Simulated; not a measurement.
# HoBaFe2O5, PBE with on-site exact exchange: a self-consistent calculation at fixed positions

Program: an electronic-structure code (development build), plane waves with its own PAW datasets. The cell is strained, with displaced atoms. It was generated, and needn't be a real material.

## Input

Lengths are in Å, energies in eV and positions fractional. Keys for the starting density, mixing and convergence are left out.

```yaml
crystal:
  lattice:
    - [3.984512, 0.070351, 0.018053]
    - [0.070096, 3.903034, 0.004549]
    - [0.034711, 0.008778, 7.553951]
  atoms:
    - { symbol: Ho, position: [0.02552, 0.987149, 0.498717], spin: -4.0 }
    - { symbol: Ba, position: [0.001109, 0.008949, 0.001821], spin: 0.0 }
    - { symbol: Fe, position: [0.520294, 0.502264, 0.27073], spin: 4.0 }
    - { symbol: Fe, position: [0.500129, 0.512811, 0.732031], spin: 4.0 }
    - { symbol: O, position: [0.507011, 0.491158, 0.998062], spin: 0.0 }
    - { symbol: O, position: [0.505343, 0.003919, 0.322728], spin: 0.0 }
    - { symbol: O, position: [0.473349, 0.997918, 0.679293], spin: 0.0 }
    - { symbol: O, position: [0.012024, 0.492154, 0.30888], spin: 0.0 }
    - { symbol: O, position: [0.993976, 0.506558, 0.692721], spin: 0.0 }
kpoints:
  mp_grid: { grid: [5, 5, 3], shift: [0.0, 0.0, 0.0] }
magnetization:
  spin_polarized: true
scf:
  occupations: { method: fermi_dirac }
hamiltonian:
  pseudopotentials: { kind: paw }
  xc: pbe
  hubbard:
    projectors: all-electron-ortho-atomic
    sites:
      - { species: Fe, l: d, exx: { coeff: 0.29 } }
      - { species: Ho, l: f, exx: { coeff: 0.24 } }
basis:
  ecutwfc: 420
```

## Result

- Free energy: -29037.4310 eV per cell, -3226.3812 eV per atom (its zero depends on the PAW datasets)
- Energy extrapolated to zero smearing: -29037.4223 eV per cell
- Valence electrons: 93
- k-points at the start of the run: 38
- Spin: collinear
- Total spin moment of the cell: about 5.0 μB

Electrons near each atom are the smooth valence density's integral over a sphere (radii in Å: Ho 1.40, Ba 1.40, Fe 1.40, O 0.95). The spheres may overlap, only waves up to 11 Å⁻¹ are summed, and the values aren't ionic charges. The spin moments are the program's own, from other spheres that don't overlap.

| Atom | Electrons | Spin moment, μB |
|---|---|---|
| Ho 1 | 18.83 | -3.96 |
| Ba 2 | 7.40 | 0.00 |
| Fe 3 | 15.72 | 3.69 |
| Fe 4 | 15.72 | 3.78 |
| O 5 | 5.68 | 0.17 |
| O 6 | 5.75 | 0.13 |
| O 7 | 5.75 | 0.15 |
| O 8 | 5.73 | 0.13 |
| O 9 | 5.73 | 0.14 |

Long-wave Fourier components of the smooth valence density, as its integral over the cell times exp(-iG·r), in electrons:

| h k l | d, Å | Re | Im |
|---|---|---|---|
| 0 0 1 | 7.554 | -18.0 | -0.12 |
| 1 0 0 | 3.982 | -9.75 | -1.59 |
| 0 1 0 | 3.901 | -9.74 | 1.79 |
| 0 0 2 | 3.777 | -12.7 | 0.88 |
| 1 0 1 | 3.536 | -9.56 | 2.47 |
| 1 0 -1 | 3.510 | -13.3 | 2.94 |
| 0 1 1 | 3.469 | -14.4 | -1.97 |
| 0 1 -1 | 3.463 | -11.7 | -1.65 |
| 1 1 0 | 2.838 | 24.3 | -4.01 |
| 1 0 2 | 2.753 | 29.8 | -3.06 |
| 1 -1 0 | 2.739 | 23.4 | -4.07 |
| 1 0 -2 | 2.728 | 30.9 | -2.28 |
| 0 1 2 | 2.716 | 33.0 | -0.65 |
| 0 1 -2 | 2.711 | 31.9 | 0.05 |

This state isn't known to be the ground state. An open f shell has many self-consistent states, and a run often ends in a higher one.
